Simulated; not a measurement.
# Be4Au, r2SCAN: a self-consistent calculation at fixed positions

Program: an electronic-structure code (development build), plane waves with its own PAW datasets. The cell is a crystal's, with a point defect. It was generated, and needn't be a real material.

## Input

Lengths are in Å, energies in eV and positions fractional. Keys for the starting density, mixing and convergence are left out.

```yaml
crystal:
  lattice:
    - [0.000926, 3.043844, 3.041184]
    - [3.041493, 0.00022, 3.04189]
    - [3.043851, 3.046908, -0.002138]
  atoms:
    - { symbol: Be, position: [0.643962, 0.622238, 0.60904] }
    - { symbol: Be, position: [0.138572, 0.619976, 0.663639] }
    - { symbol: Be, position: [0.593726, 0.138823, 0.643445] }
    - { symbol: Au, position: [0.978973, 0.007226, 0.997419] }
    - { symbol: Be, position: [0.227216, 0.236182, 0.274563] }
kpoints:
  mp_grid: { grid: [5, 5, 5], shift: [0.5, 0.0, 0.0] }
magnetization:
  spin_polarized: false
scf:
  occupations: { method: fermi_dirac }
  lower_state_search: "off"
hamiltonian:
  pseudopotentials: { kind: paw }
  xc: r2scan
basis:
  ecutwfc: 500
```

## Result

- Free energy: -13536.1865 eV per cell, -2707.2373 eV per atom (its zero depends on the PAW datasets)
- Energy extrapolated to zero smearing: -13536.1602 eV per cell
- Valence electrons: 27
- k-points at the start of the run: 63
- Spin: not polarised

Electrons near each atom are the smooth valence density's integral over a sphere (radii in Å: Be 1.31, Au 1.40). The spheres may overlap, only waves up to 11 Å⁻¹ are summed, and the values aren't ionic charges.

| Atom | Electrons |
|---|---|
| Be 1 | 2.20 |
| Be 2 | 2.22 |
| Be 3 | 2.19 |
| Au 4 | 18.08 |
| Be 5 | 1.77 |

Long-wave Fourier components of the smooth valence density, as its integral over the cell times exp(-iG·r), in electrons:

| h k l | d, Å | Re | Im |
|---|---|---|---|
| 0 0 1 | 3.517 | 11.5 | 1.36 |
| 1 1 1 | 3.514 | 12.2 | 1.73 |
| 0 1 0 | 3.513 | 12.5 | -0.83 |
| 1 0 0 | 3.512 | 12.5 | 1.48 |
| 1 0 1 | 3.045 | 11.5 | 1.13 |
| 1 1 0 | 3.043 | 11.2 | 1.50 |
| 0 1 1 | 3.042 | 11.4 | -0.90 |
| 1 1 2 | 2.153 | 7.94 | 0.80 |
| 0 1 -1 | 2.153 | 7.99 | -0.43 |
| 1 0 -1 | 2.152 | 7.95 | 0.94 |
| 2 1 1 | 2.151 | 7.72 | 1.95 |
| 1 -1 0 | 2.151 | 7.81 | 1.37 |
| 1 2 1 | 2.151 | 7.90 | 0.46 |
| 1 0 2 | 1.837 | 5.90 | 1.03 |

This state isn't known to be the ground state.
